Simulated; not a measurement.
# Ga2B2O6, r2SCAN: a self-consistent calculation at fixed positions

Program: an electronic-structure code (development build), plane waves with its own PAW datasets. The cell is strained, with displaced atoms. It was generated, and needn't be a real material.

## Input

Lengths are in Å, energies in eV and positions fractional. Keys for the starting density, mixing and convergence are left out.

```yaml
crystal:
  lattice:
    - [2.441827, 3.923869, 0.019095]
    - [-2.351203, 3.871548, 0.134143]
    - [-0.149337, -2.506862, 4.54475]
  atoms:
    - { symbol: Ga, position: [0.005566, 0.992589, 0.002591] }
    - { symbol: Ga, position: [0.496882, 0.503939, 0.503871] }
    - { symbol: B, position: [0.247224, 0.247027, 0.749002] }
    - { symbol: B, position: [0.753946, 0.752168, 0.248701] }
    - { symbol: O, position: [0.548025, 0.957067, 0.74956] }
    - { symbol: O, position: [0.244784, 0.555052, 0.746525] }
    - { symbol: O, position: [0.946525, 0.253681, 0.754147] }
    - { symbol: O, position: [0.443089, 0.05837, 0.249213] }
    - { symbol: O, position: [0.750921, 0.449326, 0.258335] }
    - { symbol: O, position: [0.05865, 0.743264, 0.247283] }
kpoints:
  mp_grid: { grid: [5, 5, 4], shift: [0.5, 0.0, 0.0] }
magnetization:
  spin_polarized: false
scf:
  occupations: { method: fermi_dirac }
  lower_state_search: "off"
hamiltonian:
  pseudopotentials: { kind: paw }
  xc: r2scan
basis:
  ecutwfc: 500
```

## Result

- Free energy: -11312.3191 eV per cell, -1131.2319 eV per atom (its zero depends on the PAW datasets)
- Energy extrapolated to zero smearing: -11312.3191 eV per cell
- Valence electrons: 68
- k-points at the start of the run: 51
- Spin: not polarised

Electrons near each atom are the smooth valence density's integral over a sphere (radii in Å: Ga 1.40, B 1.15, O 0.95). The spheres may overlap, only waves up to 11 Å⁻¹ are summed, and the values aren't ionic charges.

| Atom | Electrons |
|---|---|
| Ga 1 | 12.85 |
| Ga 2 | 12.79 |
| B 3 | 5.04 |
| B 4 | 4.78 |
| O 5 | 5.93 |
| O 6 | 5.96 |
| O 7 | 5.97 |
| O 8 | 5.90 |
| O 9 | 5.94 |
| O 10 | 5.98 |

Long-wave Fourier components of the smooth valence density, as the integral over the cell of the density times exp(-iG·r), in electrons:

| h k l | d, Å | Re | Im |
|---|---|---|---|
| 0 0 1 | 4.589 | -0.15 | 0.10 |
| 0 1 0 | 3.941 | -0.26 | 0.36 |
| 1 0 0 | 3.926 | 0.15 | -0.98 |
| 1 1 -1 | 3.708 | -0.01 | 0.25 |
| 1 0 -1 | 3.572 | 13.4 | 0.01 |
| 1 1 0 | 3.450 | 12.7 | 0.24 |
| 0 1 -1 | 3.389 | 13.1 | 0.30 |
| 0 1 1 | 2.705 | 22.2 | 0.09 |
| 1 0 1 | 2.614 | 21.3 | -0.52 |
| 1 1 -2 | 2.529 | 20.1 | 0.38 |
| 1 -1 0 | 2.394 | 5.69 | -0.77 |
| 1 0 -2 | 2.313 | 0.56 | -0.33 |
| 2 1 -1 | 2.306 | 6.26 | 0.25 |
| 0 0 2 | 2.294 | -7.79 | -0.42 |

This state isn't known to be the ground state.
